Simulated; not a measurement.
# Sb3Ti2Cu, PBE: a self-consistent calculation at fixed positions

Program: an electronic-structure code (development build), plane waves with its own PAW datasets. The cell is strained, with displaced atoms. It was generated, and needn't be a real material.

## Input

Lengths are in Å, energies in eV and positions fractional. Keys for the starting density, mixing and convergence are left out.

```yaml
crystal:
  lattice:
    - [3.817052, -0.067181, 0.06208]
    - [-0.067181, 3.956111, -0.095524]
    - [0.136767, -0.210448, 8.075572]
  atoms:
    - { symbol: Sb, position: [0.048092, 0.450402, 0.351031] }
    - { symbol: Sb, position: [0.440241, 0.027057, 0.629948] }
    - { symbol: Ti, position: [0.017127, 0.481309, 0.727091] }
    - { symbol: Ti, position: [0.542146, 0.023864, 0.292842] }
    - { symbol: Sb, position: [0.491437, 0.505342, 0.002161] }
    - { symbol: Cu, position: [0.013424, 0.073271, 0.004703] }
kpoints:
  mp_grid: { grid: [5, 5, 3], shift: [0.5, 0.0, 0.5] }
magnetization:
  spin_polarized: false
scf:
  occupations: { method: fermi_dirac, width: 0.0129 }
  lower_state_search: "off"
hamiltonian:
  pseudopotentials: { kind: paw }
  xc: pbe
basis:
  ecutwfc: 420
```

## Result

- Free energy: -31078.3759 eV per cell, -5179.7293 eV per atom (its zero depends on the PAW datasets)
- Energy extrapolated to zero smearing: -31078.3744 eV per cell
- Valence electrons: 88
- k-points at the start of the run: 38
- Spin: not polarised

Electrons near each atom are the smooth valence density's integral over a sphere (radii in Å: Sb 1.40, Ti 1.40, Cu 1.40). The spheres may overlap, only waves up to 11 Å⁻¹ are summed, and the values aren't ionic charges.

| Atom | Electrons |
|---|---|
| Sb 1 | 13.32 |
| Sb 2 | 13.32 |
| Ti 3 | 10.88 |
| Ti 4 | 10.98 |
| Sb 5 | 13.22 |
| Cu 6 | 18.56 |

Long-wave Fourier components of the smooth valence density, as its integral over the cell times exp(-iG·r), in electrons:

| h k l | d, Å | Re | Im |
|---|---|---|---|
| 0 0 1 | 8.065 | 9.86 | -1.47 |
| 0 0 2 | 4.032 | 7.09 | 0.34 |
| 0 1 0 | 3.951 | 4.05 | -14.3 |
| 1 0 0 | 3.814 | 5.81 | -7.64 |
| 0 1 -1 | 3.619 | 3.39 | -1.90 |
| 1 0 1 | 3.491 | 10.3 | 2.80 |
| 0 1 1 | 3.481 | 0.16 | -4.29 |
| 1 0 -1 | 3.406 | 4.04 | 1.18 |
| 0 1 -2 | 2.894 | 5.80 | 7.86 |
| 1 0 2 | 2.816 | 0.95 | 8.04 |
| 1 -1 0 | 2.791 | -6.00 | 8.71 |
| 0 1 2 | 2.755 | 7.82 | -14.2 |
| 1 0 -2 | 2.728 | 4.87 | -10.7 |
| 1 1 0 | 2.699 | -8.77 | -6.15 |

This state isn't known to be the ground state.
